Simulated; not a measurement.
# CH4, a composed functional: a self-consistent calculation at fixed positions

Program: an electronic-structure code (development build), plane waves with its own PAW datasets. The system is an isolated atom, molecule or cluster in a periodic box.

## Input

Lengths are in Å, energies in eV and positions fractional. Keys for the starting density, mixing and convergence are left out.

```yaml
crystal:
  lattice:
    - [8.787118, 0.0, 0.0]
    - [0.0, 8.79986, 0.0]
    - [0.0, 0.0, 8.827198]
  atoms:
    - { symbol: C, position: [0.480098678, 0.477024608, 0.527666705] }
    - { symbol: H, position: [0.40714251, 0.406552975, 0.594706114] }
    - { symbol: H, position: [0.454231801, 0.593447025, 0.514791894] }
    - { symbol: H, position: [0.461626459, 0.42568877, 0.405293886] }
    - { symbol: H, position: [0.59285749, 0.456498595, 0.553682207] }
kpoints:
  mp_grid: { grid: [1, 1, 1], shift: [0, 0, 0] }
magnetization:
  spin_polarized: false
scf:
  occupations: { method: gaussian, width: 0.0415 }
hamiltonian:
  pseudopotentials: { kind: paw }
  xc: { preset: r2scan0, exx: 0.211 }
total_charge: 1
basis:
  ecutwfc: 500
```

## Result

- Free energy: -304.0807 eV per cell, -60.8161 eV per atom (its zero depends on the PAW datasets)
- Valence electrons: 7
- k-points at the start of the run: 1
- Spin: not polarised

Electrons near each atom are the smooth valence density's integral over a sphere (radii in Å: C 1.06, H 0.66). The spheres may overlap, only waves up to 11 Å⁻¹ are summed, and the values aren't ionic charges.

| Atom | Electrons |
|---|---|
| C 1 | 4.43 |
| H 2 | 0.82 |
| H 3 | 0.86 |
| H 4 | 0.57 |
| H 5 | 0.93 |

Long-wave Fourier components of the smooth valence density, as its integral over the cell times exp(-iG·r), in electrons:

| h k l | d, Å | Re | Im |
|---|---|---|---|
| 0 0 1 | 8.827 | -6.36 | 1.03 |
| 0 1 0 | 8.800 | -6.28 | -1.02 |
| 1 0 0 | 8.787 | -6.32 | -0.80 |
| 0 1 1 | 6.232 | 5.93 | -0.06 |
| 0 1 -1 | 6.232 | 5.50 | 1.78 |
| 1 0 1 | 6.228 | 5.82 | -0.19 |
| 1 0 -1 | 6.228 | 5.68 | 1.58 |
| 1 1 0 | 6.218 | 5.55 | 1.55 |
| 1 -1 0 | 6.218 | 5.80 | -0.22 |
| 1 1 1 | 5.083 | -5.31 | -0.57 |
| 1 1 -1 | 5.083 | -4.87 | -2.07 |
| 1 -1 1 | 5.083 | -5.14 | 1.00 |
| 1 -1 -1 | 5.083 | -5.39 | -0.67 |
| 0 0 2 | 4.414 | 4.75 | -1.71 |

This state isn't known to be the ground state.
